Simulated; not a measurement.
# Ga4Sb4F, r2SCAN: a self-consistent calculation at fixed positions

Program: an electronic-structure code (development build), plane waves with its own PAW datasets. The cell is a crystal's, with a point defect. It was generated, and needn't be a real material.

## Input

Lengths are in Å, energies in eV and positions fractional. Keys for the starting density, mixing and convergence are left out.

```yaml
crystal:
  lattice:
    - [-3.157885, 3.155767, 6.261851]
    - [3.132612, -3.146804, 6.244733]
    - [3.131544, 3.137581, -0.004078]
  atoms:
    - { symbol: Ga, position: [0.007019, 0.988512, 0.999424] }
    - { symbol: Ga, position: [0.002055, 0.50535, 0.523803] }
    - { symbol: Ga, position: [0.517457, 0.990632, 0.518511] }
    - { symbol: Ga, position: [0.510128, 0.501347, 0.000863] }
    - { symbol: Sb, position: [0.119914, 0.129211, 0.522745] }
    - { symbol: Sb, position: [0.14809, 0.614163, 0.986389] }
    - { symbol: Sb, position: [0.630941, 0.138514, 0.015346] }
    - { symbol: Sb, position: [0.619422, 0.632935, 0.492828] }
    - { symbol: F, position: [0.8761, 0.834738, 0.539428] }
kpoints:
  mp_grid: { grid: [3, 3, 4], shift: [0.5, 0.5, 0.0] }
magnetization:
  spin_polarized: false
scf:
  occupations: { method: fermi_dirac, width: 0.03 }
  lower_state_search: "off"
hamiltonian:
  pseudopotentials: { kind: paw }
  xc: r2scan
basis:
  ecutwfc: 500
```

## Result

- Free energy: -41967.5600 eV per cell, -4663.0622 eV per atom (its zero depends on the PAW datasets)
- Energy extrapolated to zero smearing: -41967.5541 eV per cell
- Valence electrons: 119
- k-points at the start of the run: 19
- Spin: not polarised

Electrons near each atom are the smooth valence density's integral over a sphere (radii in Å: Ga 1.40, Sb 1.40, F 0.96). The spheres may overlap, only waves up to 11 Å⁻¹ are summed, and the values aren't ionic charges.

| Atom | Electrons |
|---|---|
| Ga 1 | 11.90 |
| Ga 2 | 11.91 |
| Ga 3 | 11.91 |
| Ga 4 | 12.08 |
| Sb 5 | 13.09 |
| Sb 6 | 13.12 |
| Sb 7 | 13.11 |
| Sb 8 | 13.15 |
| F 9 | 6.68 |

Long-wave Fourier components of the smooth valence density, as its integral over the cell times exp(-iG·r), in electrons:

| h k l | d, Å | Re | Im |
|---|---|---|---|
| 1 0 0 | 7.267 | 3.81 | 5.19 |
| 0 1 0 | 7.241 | 2.20 | 6.68 |
| 1 1 0 | 6.253 | 0.83 | 7.02 |
| 1 -1 0 | 4.452 | 6.50 | 1.62 |
| 0 0 1 | 4.433 | -5.96 | 5.35 |
| 1 0 1 | 3.785 | -3.37 | -1.55 |
| 0 1 -1 | 3.785 | -3.04 | -7.08 |
| 1 0 -1 | 3.784 | -6.66 | -9.83 |
| 2 1 0 | 3.781 | -4.76 | 2.70 |
| 0 1 1 | 3.776 | -5.68 | -6.01 |
| 1 2 0 | 3.770 | -4.34 | 0.77 |
| 2 0 0 | 3.634 | 37.2 | -38.9 |
| 0 2 0 | 3.620 | 34.8 | -33.4 |
| 1 1 -1 | 3.620 | 43.5 | 36.4 |

This state isn't known to be the ground state.
